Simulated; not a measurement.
# Eu2As2Ag2, PBE: a self-consistent calculation at fixed positions

Program: an electronic-structure code (development build), plane waves with its own PAW datasets. The cell matches entry 7209306 of the Crystallography Open Database, at 0.982 times its volume per atom.

## Input

Lengths are in Å, energies in eV and positions fractional. Keys for the starting density, mixing and convergence are left out.

```yaml
crystal:
  lattice:
    - [2.244223, 3.887108, 0.0]
    - [-2.244223, 3.887108, 0.0]
    - [0.0, 0.0, 8.057536]
  atoms:
    - { symbol: Eu, position: [0.0, 0.0, 0.0] }
    - { symbol: Eu, position: [0.0, 0.0, 0.5] }
    - { symbol: As, position: [0.3333, 0.3334, 0.25] }
    - { symbol: As, position: [0.6666, 0.6667, 0.75] }
    - { symbol: Ag, position: [0.3333, 0.3334, 0.75] }
    - { symbol: Ag, position: [0.6666, 0.6667, 0.25] }
kpoints:
  mp_grid: { grid: [5, 5, 3], shift: [0.0, 0.0, 0.0] }
magnetization:
  spin_polarized: false
scf:
  occupations: { method: fermi_dirac }
  lower_state_search: "off"
hamiltonian:
  pseudopotentials: { kind: paw }
  xc: pbe
basis:
  ecutwfc: 420
```

## Result

- Free energy: -42417.5235 eV per cell, -7069.5872 eV per atom (its zero depends on the PAW datasets)
- Energy extrapolated to zero smearing: -42416.6219 eV per cell
- Valence electrons: 102
- k-points at the start of the run: 18
- Spin: not polarised

Electrons near each atom are the smooth valence density's integral over a sphere (radii in Å: Eu 1.40, As 1.40, Ag 1.40). The spheres may overlap, only waves up to 11 Å⁻¹ are summed, and the values aren't ionic charges.

| Atom | Electrons |
|---|---|
| Eu 1 | 14.72 |
| Eu 2 | 14.72 |
| As 3 | 14.13 |
| As 4 | 14.13 |
| Ag 5 | 18.22 |
| Ag 6 | 18.22 |

Long-wave Fourier components of the smooth valence density, as its integral over the cell times exp(-iG·r), in electrons:

| h k l | d, Å | Re | Im |
|---|---|---|---|
| 0 0 2 | 4.029 | -29.6 | 0.00 |
| 1 0 0 | 3.887 | -3.03 | -0.01 |
| 0 1 0 | 3.887 | -3.03 | 0.01 |
| 1 1 0 | 3.887 | -3.01 | 0.00 |
| 1 0 1 | 3.501 | 4.96 | 0.00 |
| 1 0 -1 | 3.501 | -4.96 | 0.00 |
| 0 1 1 | 3.501 | 4.96 | 0.00 |
| 0 1 -1 | 3.501 | -4.96 | 0.00 |
| 1 1 1 | 3.501 | -4.96 | 0.00 |
| 1 1 -1 | 3.501 | 4.96 | 0.00 |
| 0 1 2 | 2.797 | 39.6 | -0.01 |
| 0 1 -2 | 2.797 | 39.6 | -0.01 |
| 1 0 2 | 2.797 | 39.6 | 0.01 |
| 1 0 -2 | 2.797 | 39.6 | 0.01 |

This state isn't known to be the ground state.
